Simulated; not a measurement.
# F12Ta2Ag2, PBE: a self-consistent calculation at fixed positions

Program: an electronic-structure code (development build), plane waves with its own PAW datasets. The cell is strained, with displaced atoms. It was generated, and needn't be a real material.

## Input

Lengths are in Å, energies in eV and positions fractional. Keys for the starting density, mixing and convergence are left out.

```yaml
crystal:
  lattice:
    - [5.079655, -0.003269, -0.013205]
    - [-0.003269, 5.137954, 0.001457]
    - [-0.025394, 0.002802, 9.944071]
  atoms:
    - { symbol: F, position: [0.73505, 0.729577, 0.00511] }
    - { symbol: F, position: [0.264816, 0.703755, 0.503434] }
    - { symbol: F, position: [0.273396, 0.263334, 0.001134] }
    - { symbol: F, position: [0.724159, 0.264051, 0.484642] }
    - { symbol: F, position: [0.829283, 0.181019, 0.135279] }
    - { symbol: F, position: [0.830761, 0.819496, 0.624708] }
    - { symbol: F, position: [0.215124, 0.811979, 0.130654] }
    - { symbol: F, position: [0.169893, 0.179463, 0.64669] }
    - { symbol: F, position: [0.823464, 0.827983, 0.361518] }
    - { symbol: F, position: [0.822846, 0.196477, 0.865536] }
    - { symbol: F, position: [0.167712, 0.202937, 0.352702] }
    - { symbol: F, position: [0.176715, 0.799043, 0.867209] }
    - { symbol: Ta, position: [0.018326, 0.991207, 0.015011] }
    - { symbol: Ta, position: [0.997455, 0.007972, 0.509605] }
    - { symbol: Ag, position: [0.48341, 0.481611, 0.265095] }
    - { symbol: Ag, position: [0.502274, 0.481158, 0.742629] }
kpoints:
  mp_grid: { grid: [4, 4, 2], shift: [0.0, 0.5, 0.0] }
magnetization:
  spin_polarized: false
scf:
  occupations: { method: fermi_dirac }
  lower_state_search: "off"
hamiltonian:
  pseudopotentials: { kind: paw }
  xc: pbe
basis:
  ecutwfc: 420
```

## Result

- Free energy: -44754.7672 eV per cell, -2797.1730 eV per atom (its zero depends on the PAW datasets)
- Energy extrapolated to zero smearing: -44754.7672 eV per cell
- Valence electrons: 148
- k-points at the start of the run: 16
- Spin: not polarised

Electrons near each atom are the smooth valence density's integral over a sphere (radii in Å: F 0.96, Ta 1.40, Ag 1.40). The spheres may overlap, only waves up to 11 Å⁻¹ are summed, and the values aren't ionic charges.

| Atom | Electrons |
|---|---|
| F 1 | 6.70 |
| F 2 | 6.67 |
| F 3 | 6.73 |
| F 4 | 6.72 |
| F 5 | 6.78 |
| F 6 | 6.85 |
| F 7 | 6.81 |
| F 8 | 6.77 |
| F 9 | 6.72 |
| F 10 | 6.69 |
| F 11 | 6.70 |
| F 12 | 6.72 |
| Ta 13 | 12.31 |
| Ta 14 | 12.34 |
| Ag 15 | 17.68 |
| Ag 16 | 17.65 |

Long-wave Fourier components of the smooth valence density, as the integral over the cell of the density times exp(-iG·r), in electrons:

| h k l | d, Å | Re | Im |
|---|---|---|---|
| 0 0 1 | 9.944 | -1.66 | -1.52 |
| 0 1 0 | 5.138 | 2.83 | -4.32 |
| 1 0 0 | 5.080 | 6.15 | -2.84 |
| 0 0 2 | 4.972 | 5.33 | -0.64 |
| 0 1 1 | 4.566 | 2.18 | 0.27 |
| 0 1 -1 | 4.564 | 3.27 | 1.81 |
| 1 0 -1 | 4.533 | 2.13 | -2.82 |
| 1 0 1 | 4.514 | 0.20 | -1.74 |
| 1 -1 0 | 3.615 | 50.4 | 0.31 |
| 1 1 0 | 3.610 | 52.2 | 4.81 |
| 0 1 2 | 3.574 | 38.8 | 0.69 |
| 0 1 -2 | 3.572 | 34.0 | 10.8 |
| 1 0 -2 | 3.562 | 38.1 | 4.68 |
| 1 0 2 | 3.544 | 34.7 | -0.75 |

This state isn't known to be the ground state.
